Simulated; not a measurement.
# Br6B2, r2SCAN: a self-consistent calculation at fixed positions

Program: an electronic-structure code (development build), plane waves with its own PAW datasets. The cell is strained, with displaced atoms. It was generated, and needn't be a real material.

## Input

Lengths are in Å, energies in eV and positions fractional. Keys for the starting density, mixing and convergence are left out.

```yaml
crystal:
  lattice:
    - [6.371554, -0.04703, -0.006458]
    - [-3.226506, 5.565546, -0.027767]
    - [-0.00692, -0.03835, 6.906407]
  atoms:
    - { symbol: Br, position: [0.330739, 0.993645, 0.24535] }
    - { symbol: Br, position: [0.332925, 0.333223, 0.762179] }
    - { symbol: Br, position: [0.011709, 0.347191, 0.251695] }
    - { symbol: Br, position: [0.669637, 0.988597, 0.746135] }
    - { symbol: Br, position: [0.676631, 0.675528, 0.246607] }
    - { symbol: Br, position: [0.016466, 0.671714, 0.757503] }
    - { symbol: B, position: [0.333975, 0.652138, 0.252807] }
    - { symbol: B, position: [0.667397, 0.345788, 0.756711] }
kpoints:
  mp_grid: { grid: [4, 3, 3], shift: [0.5, 0.5, 0.0] }
magnetization:
  spin_polarized: false
scf:
  occupations: { method: fermi_dirac }
  lower_state_search: "off"
hamiltonian:
  pseudopotentials: { kind: paw }
  xc: r2scan
basis:
  ecutwfc: 500
```

## Result

- Free energy: -17071.9779 eV per cell, -2133.9972 eV per atom (its zero depends on the PAW datasets)
- Energy extrapolated to zero smearing: -17071.9779 eV per cell
- Valence electrons: 48
- k-points at the start of the run: 18
- Spin: not polarised

Electrons near each atom are the smooth valence density's integral over a sphere (radii in Å: Br 1.40, B 1.15). The spheres may overlap, only waves up to 11 Å⁻¹ are summed, and the values aren't ionic charges.

| Atom | Electrons |
|---|---|
| Br 1 | 6.01 |
| Br 2 | 6.03 |
| Br 3 | 6.10 |
| Br 4 | 5.96 |
| Br 5 | 6.03 |
| Br 6 | 6.00 |
| B 7 | 2.42 |
| B 8 | 2.24 |

Long-wave Fourier components of the smooth valence density, as its integral over the cell times exp(-iG·r), in electrons:

| h k l | d, Å | Re | Im |
|---|---|---|---|
| 0 0 1 | 6.906 | 0.88 | -0.04 |
| 1 -1 0 | 5.559 | -1.90 | 0.45 |
| 0 1 0 | 5.541 | -2.33 | 1.12 |
| 1 0 0 | 5.489 | -1.74 | -0.77 |
| 0 1 -1 | 4.346 | -3.37 | -0.34 |
| 1 -1 1 | 4.338 | 3.12 | -0.34 |
| 1 -1 -1 | 4.322 | -2.50 | -0.70 |
| 1 0 -1 | 4.312 | 2.87 | -0.16 |
| 0 1 1 | 4.299 | 2.76 | 0.22 |
| 1 0 1 | 4.282 | -3.05 | -0.53 |
| 0 0 2 | 3.453 | -23.8 | 0.58 |
| 1 -2 0 | 3.216 | -6.32 | 0.15 |
| 2 -1 0 | 3.186 | -7.41 | 0.68 |
| 1 1 0 | 3.176 | -7.36 | 0.55 |

This state isn't known to be the ground state.
